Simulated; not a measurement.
# Na2Ag4O8, r2SCAN: a self-consistent calculation at fixed positions

Program: an electronic-structure code (development build), plane waves with its own PAW datasets. The cell is a known structure type with other elements put in, at an estimated volume. It was generated, and needn't be a real material.

## Input

Lengths are in Å, energies in eV and positions fractional. Keys for the starting density, mixing and convergence are left out.

```yaml
crystal:
  lattice:
    - [0.0, 4.804387, 4.804387]
    - [4.804387, 0.0, 4.804387]
    - [4.804387, 4.804387, 0.0]
  atoms:
    - { symbol: Na, position: [0.0, 0.0, 0.0] }
    - { symbol: Na, position: [0.25, 0.25, 0.25] }
    - { symbol: Ag, position: [0.625, 0.625, 0.625] }
    - { symbol: Ag, position: [0.125, 0.625, 0.625] }
    - { symbol: Ag, position: [0.625, 0.625, 0.125] }
    - { symbol: Ag, position: [0.625, 0.125, 0.625] }
    - { symbol: O, position: [0.364, 0.364, 0.364] }
    - { symbol: O, position: [0.342, 0.886, 0.886] }
    - { symbol: O, position: [0.364, 0.364, 0.908] }
    - { symbol: O, position: [0.886, 0.342, 0.886] }
    - { symbol: O, position: [0.908, 0.364, 0.364] }
    - { symbol: O, position: [0.886, 0.886, 0.886] }
    - { symbol: O, position: [0.364, 0.908, 0.364] }
    - { symbol: O, position: [0.886, 0.886, 0.342] }
kpoints:
  mp_grid: { grid: [3, 3, 3], shift: [0.0, 0.0, 0.0] }
magnetization:
  spin_polarized: false
scf:
  occupations: { method: gaussian, width: 0.0207 }
  lower_state_search: "off"
hamiltonian:
  pseudopotentials: { kind: paw }
  xc: r2scan
basis:
  ecutwfc: 500
```

## Result

- Free energy: -37910.7571 eV per cell, -2707.9112 eV per atom (its zero depends on the PAW datasets)
- Energy extrapolated to zero smearing: -37910.7550 eV per cell
- Valence electrons: 142
- k-points at the start of the run: 4
- Spin: not polarised

Electrons near each atom are the smooth valence density's integral over a sphere (radii in Å: Na 1.40, Ag 1.40, O 0.95). The spheres may overlap, only waves up to 11 Å⁻¹ are summed, and the values aren't ionic charges.

| Atom | Electrons |
|---|---|
| Na 1 | 9.72 |
| Na 2 | 9.72 |
| Ag 3 | 17.60 |
| Ag 4 | 17.60 |
| Ag 5 | 17.60 |
| Ag 6 | 17.60 |
| O 7 | 5.35 |
| O 8 | 5.35 |
| O 9 | 5.35 |
| O 10 | 5.35 |
| O 11 | 5.35 |
| O 12 | 5.35 |
| O 13 | 5.35 |
| O 14 | 5.35 |

Long-wave Fourier components of the smooth valence density, as its integral over the cell times exp(-iG·r), in electrons:

| h k l | d, Å | Re | Im |
|---|---|---|---|
| 0 0 1 | 5.548 | -12.0 | 12.0 |
| 0 1 0 | 5.548 | -12.0 | 12.0 |
| 1 0 0 | 5.548 | -12.0 | 12.0 |
| 1 1 1 | 5.548 | -12.0 | -12.0 |
| 0 1 -1 | 3.397 | 14.7 | 0.00 |
| 1 0 -1 | 3.397 | 14.7 | 0.00 |
| 1 1 2 | 3.397 | 14.7 | 0.00 |
| 1 -1 0 | 3.397 | 14.7 | 0.00 |
| 1 2 1 | 3.397 | 14.7 | 0.00 |
| 2 1 1 | 3.397 | 14.7 | 0.00 |
| 0 1 2 | 2.897 | 24.7 | 24.7 |
| 0 2 1 | 2.897 | 24.7 | 24.7 |
| 1 0 2 | 2.897 | 24.7 | 24.7 |
| 1 1 -1 | 2.897 | 24.7 | -24.7 |

This state isn't known to be the ground state.
